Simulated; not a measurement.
# Ba2O11Sr, a composed functional: a self-consistent calculation at fixed positions

Program: an electronic-structure code (development build), plane waves with its own PAW datasets. The cell is a known structure type with other elements put in, then strained and with its atoms displaced. It was generated, and needn't be a real material.

## Input

Lengths are in Å, energies in eV and positions fractional. Keys for the starting density, mixing and convergence are left out.

```yaml
crystal:
  lattice:
    - [0.023739, 3.888952, 0.010886]
    - [3.884425, 0.023739, 0.013451]
    - [1.911023, 1.921499, -12.414518]
  atoms:
    - { symbol: Ba, position: [0.201552, 0.216064, 0.599515] }
    - { symbol: Ba, position: [0.790907, 0.816204, 0.404256] }
    - { symbol: O, position: [0.491339, 0.491529, 0.00981] }
    - { symbol: O, position: [0.313299, 0.369337, 0.301326] }
    - { symbol: O, position: [0.659062, 0.657892, 0.698083] }
    - { symbol: Sr, position: [0.985028, 0.99229, 0.005174] }
    - { symbol: O, position: [0.794751, 0.237724, 0.501026] }
    - { symbol: O, position: [0.277181, 0.761187, 0.504283] }
    - { symbol: O, position: [0.597469, 0.122713, 0.844049] }
    - { symbol: O, position: [0.06663, 0.568498, 0.860827] }
    - { symbol: O, position: [0.402679, 0.913969, 0.159996] }
    - { symbol: O, position: [0.902017, 0.426289, 0.148483] }
    - { symbol: O, position: [0.402563, 0.413884, 0.160983] }
    - { symbol: O, position: [0.574941, 0.585309, 0.828626] }
kpoints:
  mp_grid: { grid: [5, 5, 2], shift: [0.5, 0.5, 0.5] }
magnetization:
  spin_polarized: false
scf:
  occupations: { method: fermi_dirac }
  lower_state_search: "off"
hamiltonian:
  pseudopotentials: { kind: paw }
  xc: { exchange: b88, correlation: lda }
basis:
  ecutwfc: 420
```

## Result

- Free energy: -21989.6895 eV per cell, -1570.6921 eV per atom (its zero depends on the PAW datasets)
- Energy extrapolated to zero smearing: -21989.4021 eV per cell
- Valence electrons: 96
- k-points at the start of the run: 25
- Spin: not polarised

Electrons near each atom are the smooth valence density's integral over a sphere (radii in Å: Ba 1.40, O 0.95, Sr 1.40). The spheres may overlap, only waves up to 11 Å⁻¹ are summed, and the values aren't ionic charges.

| Atom | Electrons |
|---|---|
| Ba 1 | 7.73 |
| Ba 2 | 7.70 |
| O 3 | 5.38 |
| O 4 | 5.33 |
| O 5 | 5.40 |
| Sr 6 | 8.05 |
| O 7 | 5.75 |
| O 8 | 5.74 |
| O 9 | 5.30 |
| O 10 | 5.30 |
| O 11 | 5.29 |
| O 12 | 5.31 |
| O 13 | 5.22 |
| O 14 | 5.25 |

Long-wave Fourier components of the smooth valence density, as its integral over the cell times exp(-iG·r), in electrons:

| h k l | d, Å | Re | Im |
|---|---|---|---|
| 0 0 1 | 12.426 | 4.15 | -0.41 |
| 0 0 2 | 6.213 | 8.48 | -1.83 |
| 0 0 3 | 4.142 | -16.6 | -0.82 |
| 1 0 0 | 3.845 | -7.72 | 0.07 |
| 0 1 0 | 3.842 | -10.4 | -0.83 |
| 1 0 1 | 3.839 | -11.1 | -0.13 |
| 0 1 1 | 3.833 | -10.1 | -1.06 |
| 1 0 -1 | 3.528 | 4.26 | 1.03 |
| 0 1 -1 | 3.526 | -0.87 | -0.30 |
| 1 0 2 | 3.513 | 2.85 | 1.37 |
| 0 1 2 | 3.507 | 3.78 | 0.09 |
| 0 0 4 | 3.107 | -3.07 | -1.32 |
| 1 0 -2 | 3.071 | 15.7 | -0.74 |
| 0 1 -2 | 3.071 | 13.4 | -0.13 |

This state isn't known to be the ground state.
